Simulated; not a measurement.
# Te4La2, PBE: a self-consistent calculation at fixed positions

Program: an electronic-structure code (development build), plane waves with its own PAW datasets. The cell is disordered. It was generated, and needn't be a real material.

## Input

Lengths are in Å, energies in eV and positions fractional. Keys for the starting density, mixing and convergence are left out.

```yaml
crystal:
  lattice:
    - [6.345024, 2.412236, -1.206856]
    - [-0.813887, 6.056375, 0.280236]
    - [0.570612, 1.80881, 4.862195]
  atoms:
    - { symbol: Te, position: [0.189291, 0.413525, 0.390968] }
    - { symbol: Te, position: [0.309011, 0.882706, 0.643585] }
    - { symbol: Te, position: [0.002144, 0.908671, 0.053451] }
    - { symbol: Te, position: [0.827264, 0.228668, 0.430709] }
    - { symbol: La, position: [0.801645, 0.649833, 0.700362] }
    - { symbol: La, position: [0.476572, 0.191086, 0.965883] }
kpoints:
  mp_grid: { grid: [3, 3, 4], shift: [0.5, 0.5, 0.0] }
magnetization:
  spin_polarized: false
scf:
  occupations: { method: fermi_dirac }
  lower_state_search: "off"
hamiltonian:
  pseudopotentials: { kind: paw }
  xc: pbe
basis:
  ecutwfc: 420
```

## Result

- Free energy: -40424.0649 eV per cell, -6737.3442 eV per atom (its zero depends on the PAW datasets)
- Energy extrapolated to zero smearing: -40423.9920 eV per cell
- Valence electrons: 86
- k-points at the start of the run: 19
- Spin: not polarised

Electrons near each atom are the smooth valence density's integral over a sphere (radii in Å: Te 1.40, La 1.40). The spheres may overlap, only waves up to 11 Å⁻¹ are summed, and the values aren't ionic charges.

| Atom | Electrons |
|---|---|
| Te 1 | 14.14 |
| Te 2 | 14.14 |
| Te 3 | 14.13 |
| Te 4 | 14.15 |
| La 5 | 8.16 |
| La 6 | 8.13 |

Long-wave Fourier components of the smooth valence density, as its integral over the cell times exp(-iG·r), in electrons:

| h k l | d, Å | Re | Im |
|---|---|---|---|
| 1 0 0 | 6.730 | 15.1 | -7.04 |
| 0 1 0 | 5.554 | 9.81 | -4.86 |
| 0 0 1 | 4.845 | -12.7 | 0.55 |
| 1 1 0 | 4.806 | 7.04 | 2.18 |
| 0 1 1 | 4.580 | -3.00 | 16.1 |
| 1 1 1 | 4.082 | 16.8 | 11.6 |
| 1 0 -1 | 3.977 | -1.68 | 14.5 |
| 1 -1 0 | 3.901 | -6.13 | -3.77 |
| 1 0 1 | 3.889 | 0.15 | -8.45 |
| 1 -1 -1 | 3.546 | 2.93 | -14.6 |
| 2 0 0 | 3.365 | -9.80 | 12.5 |
| 2 1 0 | 3.189 | 11.0 | 13.6 |
| 0 1 -1 | 3.126 | 23.9 | 2.98 |
| 1 1 -1 | 2.991 | -8.60 | 15.4 |

This state isn't known to be the ground state.
